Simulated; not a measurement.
# Hg2Fe2Al2, r2SCAN: a self-consistent calculation at fixed positions

Program: an electronic-structure code (development build), plane waves with its own PAW datasets. The cell is a known structure type with other elements put in, at an estimated volume. It was generated, and needn't be a real material.

## Input

Lengths are in Å, energies in eV and positions fractional. Keys for the starting density, mixing and convergence are left out.

```yaml
crystal:
  lattice:
    - [4.248266, 0.0, 0.0]
    - [-2.124133, 3.679107, 0.0]
    - [0.0, 0.0, 6.375428]
  atoms:
    - { symbol: Hg, position: [0.3333, 0.6667, 0.25] }
    - { symbol: Hg, position: [0.6666, 0.3333, 0.75] }
    - { symbol: Fe, position: [0.0, 0.0, 0.0] }
    - { symbol: Fe, position: [0.0, 0.0, 0.5] }
    - { symbol: Al, position: [0.3333, 0.6667, 0.75] }
    - { symbol: Al, position: [0.6666, 0.3333, 0.25] }
kpoints:
  mp_grid: { grid: [5, 5, 3], shift: [0.0, 0.0, 0.5] }
magnetization:
  spin_polarized: false
scf:
  occupations: { method: gaussian, width: 0.0286 }
  lower_state_search: "off"
hamiltonian:
  pseudopotentials: { kind: paw }
  xc: r2scan
basis:
  ecutwfc: 500
```

## Result

- Free energy: -37703.2823 eV per cell, -6283.8804 eV per atom (its zero depends on the PAW datasets)
- Energy extrapolated to zero smearing: -37703.2812 eV per cell
- Valence electrons: 78
- k-points at the start of the run: 18
- Spin: not polarised

Electrons near each atom are the smooth valence density's integral over a sphere (radii in Å: Hg 1.40, Fe 1.40, Al 1.40). The spheres may overlap, only waves up to 11 Å⁻¹ are summed, and the values aren't ionic charges.

| Atom | Electrons |
|---|---|
| Hg 1 | 18.92 |
| Hg 2 | 18.92 |
| Fe 3 | 15.33 |
| Fe 4 | 15.33 |
| Al 5 | 2.29 |
| Al 6 | 2.29 |

Long-wave Fourier components of the smooth valence density, as its integral over the cell times exp(-iG·r), in electrons:

| h k l | d, Å | Re | Im |
|---|---|---|---|
| 0 1 0 | 3.679 | 10.0 | 0.00 |
| 1 0 0 | 3.679 | 9.99 | 0.00 |
| 1 -1 0 | 3.679 | 9.99 | 0.00 |
| 0 0 2 | 3.188 | -3.71 | 0.00 |
| 0 1 1 | 3.187 | 21.6 | 0.00 |
| 0 1 -1 | 3.187 | -21.6 | 0.00 |
| 1 0 1 | 3.187 | -21.6 | -0.01 |
| 1 0 -1 | 3.187 | 21.6 | 0.01 |
| 1 -1 1 | 3.187 | 21.6 | 0.01 |
| 1 -1 -1 | 3.187 | -21.6 | -0.01 |
| 0 1 2 | 2.409 | 29.8 | 0.00 |
| 0 1 -2 | 2.409 | 29.8 | 0.00 |
| 1 0 2 | 2.409 | 29.8 | 0.00 |
| 1 0 -2 | 2.409 | 29.8 | 0.00 |

This state isn't known to be the ground state.
